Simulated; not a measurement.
# Th6Ge4, a composed functional: a self-consistent calculation at fixed positions

Program: an electronic-structure code (development build), plane waves with its own PAW datasets. The cell is strained, with displaced atoms. It was generated, and needn't be a real material.

## Input

Lengths are in Å, energies in eV and positions fractional. Keys for the starting density, mixing and convergence are left out.

```yaml
crystal:
  lattice:
    - [7.979815, 0.013937, 0.051129]
    - [0.013937, 7.852906, -0.014375]
    - [0.02697, -0.007583, 4.32692]
  atoms:
    - { symbol: Th, position: [0.00537, 0.998524, 0.009307] }
    - { symbol: Th, position: [0.519522, 0.464411, 0.993087] }
    - { symbol: Th, position: [0.173367, 0.685564, 0.519163] }
    - { symbol: Th, position: [0.326636, 0.179785, 0.460993] }
    - { symbol: Th, position: [0.803751, 0.288426, 0.522568] }
    - { symbol: Th, position: [0.672828, 0.797802, 0.562764] }
    - { symbol: Ge, position: [0.378397, 0.923452, 0.976832] }
    - { symbol: Ge, position: [0.09822, 0.376446, 0.007119] }
    - { symbol: Ge, position: [0.620148, 0.109271, 0.020742] }
    - { symbol: Ge, position: [0.900566, 0.627939, 0.975248] }
kpoints:
  mp_grid: { grid: [3, 3, 4], shift: [0.5, 0.0, 0.5] }
magnetization:
  spin_polarized: false
scf:
  occupations: { method: methfessel_paxton, width: 0.1729 }
  lower_state_search: "off"
hamiltonian:
  pseudopotentials: { kind: paw }
  xc:
    exchange: { pbe: { weight: 1.0, kappa: 0.897, mu: 0.1562 } }
    correlation: pbesol
basis:
  ecutwfc: 420
```

## Result

- Free energy: -95845.2496 eV per cell, -9584.5250 eV per atom (its zero depends on the PAW datasets)
- Energy extrapolated to zero smearing: -95845.2476 eV per cell
- Valence electrons: 128
- k-points at the start of the run: 18
- Spin: not polarised

Electrons near each atom are the smooth valence density's integral over a sphere (radii in Å: Th 1.40, Ge 1.40). The spheres may overlap, only waves up to 11 Å⁻¹ are summed, and the values aren't ionic charges.

| Atom | Electrons |
|---|---|
| Th 1 | 8.65 |
| Th 2 | 8.62 |
| Th 3 | 8.51 |
| Th 4 | 8.60 |
| Th 5 | 8.59 |
| Th 6 | 8.53 |
| Ge 7 | 13.19 |
| Ge 8 | 13.05 |
| Ge 9 | 13.27 |
| Ge 10 | 13.14 |

Long-wave Fourier components of the smooth valence density, as its integral over the cell times exp(-iG·r), in electrons:

| h k l | d, Å | Re | Im |
|---|---|---|---|
| 1 0 0 | 7.979 | 1.04 | 1.47 |
| 0 1 0 | 7.853 | 4.48 | -4.18 |
| 1 1 0 | 5.607 | -17.5 | 2.17 |
| 1 -1 0 | 5.587 | -17.6 | -6.59 |
| 0 0 1 | 4.327 | 33.2 | 4.10 |
| 2 0 0 | 3.990 | 5.21 | -3.03 |
| 0 2 0 | 3.926 | 1.52 | -1.82 |
| 1 0 1 | 3.824 | -0.09 | 0.86 |
| 0 1 -1 | 3.795 | 8.93 | -1.13 |
| 0 1 1 | 3.784 | -3.85 | -4.18 |
| 1 0 -1 | 3.784 | 5.16 | -0.13 |
| 2 1 0 | 3.562 | -15.0 | 3.57 |
| 2 -1 0 | 3.552 | 7.73 | 3.98 |
| 1 2 0 | 3.528 | 8.55 | -5.98 |

This state isn't known to be the ground state.
